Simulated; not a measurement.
# Tl4O6C2, PBE: a self-consistent calculation at fixed positions

Program: an electronic-structure code (development build), plane waves with its own PAW datasets. The cell is strained, with displaced atoms. It was generated, and needn't be a real material.

## Input

Lengths are in Å, energies in eV and positions fractional. Keys for the starting density, mixing and convergence are left out.

```yaml
crystal:
  lattice:
    - [0.004804, 5.266452, 0.004182]
    - [6.100353, -2.62762, -0.010582]
    - [-2.209856, 2.626233, -6.223396]
  atoms:
    - { symbol: Tl, position: [0.08351, 0.820894, 0.691152] }
    - { symbol: Tl, position: [0.922099, 0.187312, 0.296829] }
    - { symbol: Tl, position: [0.337613, 0.482673, 0.752378] }
    - { symbol: Tl, position: [0.633859, 0.539603, 0.243146] }
    - { symbol: O, position: [0.363426, 0.176759, 0.001549] }
    - { symbol: O, position: [0.211566, 0.836644, 0.016255] }
    - { symbol: O, position: [0.639123, 0.791504, 0.010541] }
    - { symbol: O, position: [0.8182, 0.186561, 0.981341] }
    - { symbol: O, position: [0.686431, 0.020221, 0.688229] }
    - { symbol: O, position: [0.340363, 0.00154, 0.331253] }
    - { symbol: C, position: [0.604308, 0.152233, 0.9325] }
    - { symbol: C, position: [0.344478, 0.825406, 0.095776] }
kpoints:
  mp_grid: { grid: [4, 3, 3], shift: [0.0, 0.0, 0.5] }
magnetization:
  spin_polarized: false
scf:
  occupations: { method: fermi_dirac }
  lower_state_search: "off"
hamiltonian:
  pseudopotentials: { kind: paw }
  xc: pbe
basis:
  ecutwfc: 420
```

## Result

- Free energy: -49673.7103 eV per cell, -4139.4759 eV per atom (its zero depends on the PAW datasets)
- Energy extrapolated to zero smearing: -49673.7089 eV per cell
- Valence electrons: 96
- k-points at the start of the run: 19
- Spin: not polarised

Electrons near each atom are the smooth valence density's integral over a sphere (radii in Å: Tl 1.40, O 0.95, C 1.06). The spheres may overlap, only waves up to 11 Å⁻¹ are summed, and the values aren't ionic charges.

| Atom | Electrons |
|---|---|
| Tl 1 | 11.15 |
| Tl 2 | 11.17 |
| Tl 3 | 11.20 |
| Tl 4 | 11.19 |
| O 5 | 6.02 |
| O 6 | 6.27 |
| O 7 | 5.64 |
| O 8 | 6.05 |
| O 9 | 5.60 |
| O 10 | 5.56 |
| C 11 | 5.90 |
| C 12 | 5.66 |

Long-wave Fourier components of the smooth valence density, as the integral over the cell of the density times exp(-iG·r), in electrons:

| h k l | d, Å | Re | Im |
|---|---|---|---|
| 0 0 1 | 6.229 | 16.5 | -0.78 |
| 0 1 0 | 5.753 | 11.5 | 0.70 |
| 0 1 -1 | 5.173 | 12.8 | -0.35 |
| 1 0 0 | 4.698 | -7.03 | -1.71 |
| 1 -1 1 | 4.689 | -6.86 | -1.56 |
| 1 -1 0 | 4.276 | -1.36 | 1.48 |
| 1 0 1 | 4.275 | 1.75 | 2.29 |
| 0 1 1 | 3.661 | -4.57 | -0.02 |
| 1 0 -1 | 3.381 | -18.0 | -1.36 |
| 1 -1 2 | 3.374 | -15.0 | -4.88 |
| 0 1 -2 | 3.226 | -1.03 | -0.56 |
| 1 1 0 | 3.222 | 16.1 | -1.93 |
| 1 -2 1 | 3.216 | 13.0 | -0.30 |
| 0 0 2 | 3.114 | -11.2 | -1.54 |

This state isn't known to be the ground state.
